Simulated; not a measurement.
# Rh3Cr3As3, r2SCAN with spin-orbit coupling: a self-consistent calculation at fixed positions

Program: an electronic-structure code (development build), plane waves with its own PAW datasets. The cell is strained, with displaced atoms. It was generated, and needn't be a real material.

## Input

Lengths are in Å, energies in eV and positions fractional. Keys for the starting density, mixing and convergence are left out.

```yaml
crystal:
  lattice:
    - [6.376232, -0.016803, 0.016059]
    - [-3.202668, 5.533207, -0.035496]
    - [0.009353, -0.018471, 3.700036]
  atoms:
    - { symbol: Rh, position: [0.28718, 0.004006, 0.006778] }
    - { symbol: Rh, position: [0.736185, 0.742422, 0.971634] }
    - { symbol: Rh, position: [0.954422, 0.204554, 0.020158] }
    - { symbol: Cr, position: [0.600736, 0.979719, 0.579628] }
    - { symbol: Cr, position: [0.402749, 0.423871, 0.475683] }
    - { symbol: Cr, position: [0.019862, 0.598952, 0.50698] }
    - { symbol: As, position: [0.992739, 0.010615, 0.428387] }
    - { symbol: As, position: [0.362808, 0.682499, 0.005525] }
    - { symbol: As, position: [0.646543, 0.326147, 0.017781] }
kpoints:
  mp_grid: { grid: [3, 3, 5], shift: [0.5, 0.0, 0.0] }
magnetization:
  noncollinear: true
  spin_orbit: true
scf:
  occupations: { method: cold, width: 0.1338 }
hamiltonian:
  pseudopotentials: { kind: paw_fr }
  xc: r2scan
basis:
  ecutwfc: 500
```

## Result

- Free energy: -43951.6038 eV per cell, -4883.5115 eV per atom (its zero depends on the PAW datasets)
- Energy extrapolated to zero smearing: -43951.6021 eV per cell
- Valence electrons: 138
- k-points at the start of the run: 23
- Spin: spinor wavefunctions, with every site's spin moment under 0.01 μB

Electrons near each atom are the smooth valence density's integral over a sphere (radii in Å: Rh 1.40, Cr 1.40, As 1.40). The spheres may overlap, only waves up to 11 Å⁻¹ are summed, and the values aren't ionic charges.

| Atom | Electrons |
|---|---|
| Rh 1 | 16.73 |
| Rh 2 | 16.84 |
| Rh 3 | 16.89 |
| Cr 4 | 13.59 |
| Cr 5 | 13.28 |
| Cr 6 | 13.05 |
| As 7 | 15.15 |
| As 8 | 14.83 |
| As 9 | 14.72 |

Long-wave Fourier components of the smooth valence density, as its integral over the cell times exp(-iG·r), in electrons:

| h k l | d, Å | Re | Im |
|---|---|---|---|
| 1 -1 0 | 5.535 | 6.00 | 6.64 |
| 0 1 0 | 5.524 | 11.1 | 2.70 |
| 1 0 0 | 5.510 | -1.73 | 4.26 |
| 0 0 1 | 3.700 | 19.1 | -2.56 |
| 1 -2 0 | 3.196 | 7.04 | 2.81 |
| 2 -1 0 | 3.188 | 1.16 | 8.18 |
| 1 1 0 | 3.182 | 11.6 | -3.32 |
| 1 -1 1 | 3.089 | -6.42 | -9.78 |
| 0 1 -1 | 3.088 | 9.11 | -2.16 |
| 1 0 -1 | 3.072 | -5.40 | 11.8 |
| 1 0 1 | 3.071 | -14.7 | -2.31 |
| 1 -1 -1 | 3.063 | -2.15 | 4.03 |
| 0 1 1 | 3.060 | -2.58 | -0.51 |
| 2 -2 0 | 2.768 | 1.65 | 7.98 |

A later search on this cell and these settings reached a state 463 meV per atom lower, so the state above isn't the ground state.
